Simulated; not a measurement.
# SnTiNi, PBE: a self-consistent calculation at fixed positions

Program: an electronic-structure code (development build), plane waves with its own PAW datasets. The cell is a known structure type with other elements put in, at an estimated volume. It was generated, and needn't be a real material.

## Input

Lengths are in Å, energies in eV and positions fractional. Keys for the starting density, mixing and convergence are left out.

```yaml
crystal:
  lattice:
    - [0.0, 2.957192, 2.957192]
    - [2.957192, 0.0, 2.957192]
    - [2.957192, 2.957192, 0.0]
  atoms:
    - { symbol: Sn, position: [0.5, 0.5, 0.5] }
    - { symbol: Ti, position: [0.0, 0.0, 0.0] }
    - { symbol: Ni, position: [0.25, 0.25, 0.25] }
kpoints:
  mp_grid: { grid: [5, 5, 5], shift: [0.0, 0.0, 0.0] }
magnetization:
  spin_polarized: false
scf:
  occupations: { method: fermi_dirac }
  lower_state_search: "off"
hamiltonian:
  pseudopotentials: { kind: paw }
  xc: pbe
basis:
  ecutwfc: 420
```

## Result

- Free energy: -14365.1965 eV per cell, -4788.3988 eV per atom (its zero depends on the PAW datasets)
- Energy extrapolated to zero smearing: -14365.1926 eV per cell
- Valence electrons: 44
- k-points at the start of the run: 10
- Spin: not polarised

Electrons near each atom are the smooth valence density's integral over a sphere (radii in Å: Sn 1.40, Ti 1.40, Ni 1.38). The spheres may overlap, only waves up to 11 Å⁻¹ are summed, and the values aren't ionic charges.

| Atom | Electrons |
|---|---|
| Sn 1 | 12.64 |
| Ti 2 | 10.95 |
| Ni 3 | 18.11 |

Long-wave Fourier components of the smooth valence density, as its integral over the cell times exp(-iG·r), in electrons:

| h k l | d, Å | Re | Im |
|---|---|---|---|
| 0 0 1 | 3.415 | -1.08 | -14.4 |
| 0 1 0 | 3.415 | -1.08 | -14.4 |
| 1 0 0 | 3.415 | -1.08 | -14.4 |
| 1 1 1 | 3.415 | -1.08 | 14.4 |
| 0 1 1 | 2.957 | 1.69 | 0.00 |
| 1 0 1 | 2.957 | 1.69 | 0.00 |
| 1 1 0 | 2.957 | 1.69 | 0.00 |
| 0 1 -1 | 2.091 | 21.4 | 0.00 |
| 1 0 -1 | 2.091 | 21.4 | 0.00 |
| 1 1 2 | 2.091 | 21.4 | 0.00 |
| 1 -1 0 | 2.091 | 21.4 | 0.00 |
| 1 2 1 | 2.091 | 21.4 | 0.00 |
| 2 1 1 | 2.091 | 21.4 | 0.00 |
| 0 1 2 | 1.783 | -0.29 | 9.31 |

This state isn't known to be the ground state.
